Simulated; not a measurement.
# O8Re2Bi2, PBE: a self-consistent calculation at fixed positions

Program: an electronic-structure code (development build), plane waves with its own PAW datasets. The cell matches entry 1522924 of the Crystallography Open Database, at 1.006 times its volume per atom.

## Input

Lengths are in Å, energies in eV and positions fractional. Keys for the starting density, mixing and convergence are left out.

```yaml
crystal:
  lattice:
    - [3.846983, 0.0, 0.0]
    - [1.923492, -7.472507, 0.0]
    - [0.0, 0.0, -5.545508]
  atoms:
    - { symbol: O, position: [0.188, 0.624, 0.515] }
    - { symbol: O, position: [0.812, 0.376, 0.015] }
    - { symbol: O, position: [0.812, 0.376, 0.485] }
    - { symbol: O, position: [0.188, 0.624, 0.985] }
    - { symbol: Re, position: [0.0839, 0.8322, 0.75] }
    - { symbol: Re, position: [0.9161, 0.1678, 0.25] }
    - { symbol: Bi, position: [0.312, 0.376, 0.75] }
    - { symbol: Bi, position: [0.688, 0.624, 0.25] }
    - { symbol: O, position: [0.591, 0.818, 0.75] }
    - { symbol: O, position: [0.409, 0.182, 0.25] }
    - { symbol: O, position: [0.0, 0.0, 0.0] }
    - { symbol: O, position: [0.0, 0.0, 0.5] }
kpoints:
  mp_grid: { grid: [5, 3, 3], shift: [0.5, 0.5, 0.0] }
magnetization:
  spin_polarized: false
scf:
  occupations: { method: cold, width: 0.0843 }
  lower_state_search: "off"
hamiltonian:
  pseudopotentials: { kind: paw }
  xc: pbe
basis:
  ecutwfc: 420
```

## Result

- Free energy: -51066.3562 eV per cell, -4255.5297 eV per atom (its zero depends on the PAW datasets)
- Energy extrapolated to zero smearing: -51066.3543 eV per cell
- Valence electrons: 108
- k-points at the start of the run: 16
- Spin: not polarised

Electrons near each atom are the smooth valence density's integral over a sphere (radii in Å: O 0.95, Re 1.40, Bi 1.40). The spheres may overlap, only waves up to 11 Å⁻¹ are summed, and the values aren't ionic charges.

| Atom | Electrons |
|---|---|
| O 1 | 5.72 |
| O 2 | 5.72 |
| O 3 | 5.72 |
| O 4 | 5.72 |
| Re 5 | 14.58 |
| Re 6 | 14.58 |
| Bi 7 | 12.65 |
| Bi 8 | 12.65 |
| O 9 | 5.77 |
| O 10 | 5.77 |
| O 11 | 5.81 |
| O 12 | 5.81 |

Long-wave Fourier components of the smooth valence density, as its integral over the cell times exp(-iG·r), in electrons:

| h k l | d, Å | Re | Im |
|---|---|---|---|
| 0 1 0 | 7.473 | -5.67 | 0.00 |
| 0 1 1 | 4.453 | -15.0 | 0.00 |
| 0 1 -1 | 4.453 | 15.0 | 0.00 |
| 0 2 0 | 3.736 | -6.12 | 0.00 |
| 1 0 0 | 3.725 | 18.8 | 0.00 |
| 1 1 0 | 3.725 | 18.8 | 0.00 |
| 0 2 1 | 3.099 | -35.6 | 0.00 |
| 0 2 -1 | 3.099 | 35.6 | 0.00 |
| 1 0 1 | 3.092 | 20.0 | 0.00 |
| 1 0 -1 | 3.092 | -20.0 | 0.00 |
| 1 1 1 | 3.092 | -20.0 | 0.00 |
| 1 1 -1 | 3.092 | 20.0 | 0.00 |
| 1 2 0 | 3.045 | 8.08 | 0.00 |
| 1 -1 0 | 3.045 | 8.08 | 0.00 |

This state isn't known to be the ground state.
